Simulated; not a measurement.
# Pt2K2, PBE: a self-consistent calculation at fixed positions

Program: an electronic-structure code (development build), plane waves with its own PAW datasets. The cell is a known structure type with other elements put in, at an estimated volume. It was generated, and needn't be a real material.

## Input

Lengths are in Å, energies in eV and positions fractional. Keys for the starting density, mixing and convergence are left out.

```yaml
crystal:
  lattice:
    - [0.0, 3.866089, 3.866089]
    - [3.866089, 0.0, 3.866089]
    - [3.866089, 3.866089, 0.0]
  atoms:
    - { symbol: Pt, position: [0.0, 0.0, 0.0] }
    - { symbol: Pt, position: [0.25, 0.25, 0.25] }
    - { symbol: K, position: [0.5, 0.5, 0.5] }
    - { symbol: K, position: [0.75, 0.75, 0.75] }
kpoints:
  mp_grid: { grid: [4, 4, 4], shift: [0.0, 0.0, 0.0] }
magnetization:
  spin_polarized: false
scf:
  occupations: { method: fermi_dirac }
  lower_state_search: "off"
hamiltonian:
  pseudopotentials: { kind: paw }
  xc: pbe
basis:
  ecutwfc: 420
```

## Result

- Free energy: -28119.7724 eV per cell, -7029.9431 eV per atom (its zero depends on the PAW datasets)
- Energy extrapolated to zero smearing: -28119.6868 eV per cell
- Valence electrons: 54
- k-points at the start of the run: 8
- Spin: not polarised

Electrons near each atom are the smooth valence density's integral over a sphere (radii in Å: Pt 1.40, K 1.40). The spheres may overlap, only waves up to 11 Å⁻¹ are summed, and the values aren't ionic charges.

| Atom | Electrons |
|---|---|
| Pt 1 | 16.63 |
| Pt 2 | 16.63 |
| K 3 | 7.86 |
| K 4 | 7.86 |

Long-wave Fourier components of the smooth valence density, as its integral over the cell times exp(-iG·r), in electrons:

| h k l | d, Å | Re | Im |
|---|---|---|---|
| 0 0 1 | 4.464 | 7.69 | -7.69 |
| 0 1 0 | 4.464 | 7.69 | -7.69 |
| 1 0 0 | 4.464 | 7.69 | -7.69 |
| 1 1 1 | 4.464 | 7.69 | 7.69 |
| 0 1 -1 | 2.734 | 29.0 | 0.00 |
| 1 0 -1 | 2.734 | 29.0 | 0.00 |
| 1 1 2 | 2.734 | 29.0 | 0.00 |
| 1 2 1 | 2.734 | 29.0 | 0.00 |
| 1 -1 0 | 2.734 | 29.0 | 0.00 |
| 2 1 1 | 2.734 | 29.0 | 0.00 |
| 0 1 2 | 2.331 | 4.32 | 4.32 |
| 0 2 1 | 2.331 | 4.32 | 4.32 |
| 1 0 2 | 2.331 | 4.32 | 4.32 |
| 1 1 -1 | 2.331 | 4.32 | -4.32 |

This state isn't known to be the ground state.
